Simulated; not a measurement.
# Na3SO4F, PBE: a self-consistent calculation at fixed positions

Program: an electronic-structure code (development build), plane waves with its own PAW datasets. The cell is strained, with displaced atoms. It was generated, and needn't be a real material.

## Input

Lengths are in Å, energies in eV and positions fractional. Keys for the starting density, mixing and convergence are left out.

```yaml
crystal:
  lattice:
    - [4.809116, 0.002164, 0.000292]
    - [-0.148899, 4.811963, -0.001963]
    - [-0.15084, -0.158077, 4.817436]
  atoms:
    - { symbol: Na, position: [0.499789, 0.495209, 0.993993] }
    - { symbol: Na, position: [0.011069, 0.498316, 0.490938] }
    - { symbol: Na, position: [0.500799, 0.99125, 0.505168] }
    - { symbol: S, position: [0.492516, 0.500627, 0.491862] }
    - { symbol: O, position: [0.309601, 0.311634, 0.30361] }
    - { symbol: O, position: [0.672742, 0.65706, 0.333795] }
    - { symbol: O, position: [0.320202, 0.665054, 0.664823] }
    - { symbol: O, position: [0.661362, 0.314191, 0.682954] }
    - { symbol: F, position: [0.983915, 0.006225, 0.004243] }
kpoints:
  mp_grid: { grid: [4, 4, 4], shift: [0.5, 0.5, 0.0] }
magnetization:
  spin_polarized: false
scf:
  occupations: { method: fermi_dirac, width: 0.0481 }
  lower_state_search: "off"
hamiltonian:
  pseudopotentials: { kind: paw }
  xc: pbe
basis:
  ecutwfc: 420
```

## Result

- Free energy: -8435.9310 eV per cell, -937.3257 eV per atom (its zero depends on the PAW datasets)
- Energy extrapolated to zero smearing: -8435.9310 eV per cell
- Valence electrons: 64
- k-points at the start of the run: 32
- Spin: not polarised

Electrons near each atom are the smooth valence density's integral over a sphere (radii in Å: Na 1.40, S 1.32, O 0.95, F 0.96). The spheres may overlap, only waves up to 11 Å⁻¹ are summed, and the values aren't ionic charges.

| Atom | Electrons |
|---|---|
| Na 1 | 9.56 |
| Na 2 | 9.64 |
| Na 3 | 9.50 |
| S 4 | 10.82 |
| O 5 | 5.99 |
| O 6 | 6.17 |
| O 7 | 6.14 |
| O 8 | 5.98 |
| F 9 | 6.63 |

Long-wave Fourier components of the smooth valence density, as its integral over the cell times exp(-iG·r), in electrons:

| h k l | d, Å | Re | Im |
|---|---|---|---|
| 0 0 1 | 4.817 | -14.5 | -0.43 |
| 0 1 0 | 4.809 | -15.0 | -1.03 |
| 1 0 0 | 4.804 | -14.8 | -0.56 |
| 0 1 -1 | 3.462 | 6.17 | -2.13 |
| 1 0 -1 | 3.458 | 6.29 | 2.49 |
| 1 -1 0 | 3.454 | 6.03 | 1.37 |
| 0 1 1 | 3.349 | 5.42 | -1.07 |
| 1 0 1 | 3.348 | 4.96 | -0.33 |
| 1 1 0 | 3.347 | 5.51 | 1.09 |
| 1 1 -1 | 2.809 | 22.3 | -11.7 |
| 1 -1 1 | 2.808 | 21.3 | -12.7 |
| 1 -1 -1 | 2.806 | 21.5 | 11.4 |
| 1 1 1 | 2.692 | 19.3 | 13.0 |
| 0 0 2 | 2.409 | 15.1 | 0.16 |

This state isn't known to be the ground state.
